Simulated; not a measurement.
# CmO, PBE: a self-consistent calculation at fixed positions

Program: an electronic-structure code (development build), plane waves with its own PAW datasets. The cell matches entry 1528054 of the Crystallography Open Database, at 1.028 times its volume per atom.

## Input

Lengths are in Å, energies in eV and positions fractional. Keys for the starting density, mixing and convergence are left out.

```yaml
crystal:
  lattice:
    - [0.0, 2.56948, 2.56948]
    - [2.56948, 0.0, 2.56948]
    - [2.56948, 2.56948, 0.0]
  atoms:
    - { symbol: Cm, position: [0.0, 0.0, 0.0] }
    - { symbol: O, position: [0.5, 0.5, 0.5] }
kpoints:
  mp_grid: { grid: [6, 6, 6], shift: [0.0, 0.0, 0.0] }
magnetization:
  spin_polarized: false
scf:
  occupations: { method: fermi_dirac }
  lower_state_search: "off"
hamiltonian:
  pseudopotentials: { kind: paw }
  xc: pbe
basis:
  ecutwfc: 420
```

## Result

- Free energy: -16760.0986 eV per cell, -8380.0493 eV per atom (its zero depends on the PAW datasets)
- Energy extrapolated to zero smearing: -16759.8421 eV per cell
- Valence electrons: 24
- k-points at the start of the run: 16
- Spin: not polarised

Electrons near each atom are the smooth valence density's integral over a sphere (radii in Å: Cm 1.40, O 0.95). The spheres may overlap, only waves up to 11 Å⁻¹ are summed, and the values aren't ionic charges.

| Atom | Electrons |
|---|---|
| Cm 1 | 15.49 |
| O 2 | 5.57 |

Long-wave Fourier components of the smooth valence density, as its integral over the cell times exp(-iG·r), in electrons:

| h k l | d, Å | Re | Im |
|---|---|---|---|
| 0 0 1 | 2.967 | 5.12 | 0.00 |
| 0 1 0 | 2.967 | 5.12 | 0.00 |
| 1 0 0 | 2.967 | 5.12 | 0.00 |
| 1 1 1 | 2.967 | 5.12 | 0.00 |
| 0 1 1 | 2.570 | 12.1 | 0.00 |
| 1 0 1 | 2.570 | 12.1 | 0.00 |
| 1 1 0 | 2.570 | 12.1 | 0.00 |
| 0 1 -1 | 1.817 | 7.09 | 0.00 |
| 1 0 -1 | 1.817 | 7.09 | 0.00 |
| 1 1 2 | 1.817 | 7.09 | 0.00 |
| 1 2 1 | 1.817 | 7.09 | 0.00 |
| 1 -1 0 | 1.817 | 7.09 | 0.00 |
| 2 1 1 | 1.817 | 7.09 | 0.00 |
| 0 1 2 | 1.550 | 1.18 | 0.00 |

This state isn't known to be the ground state.
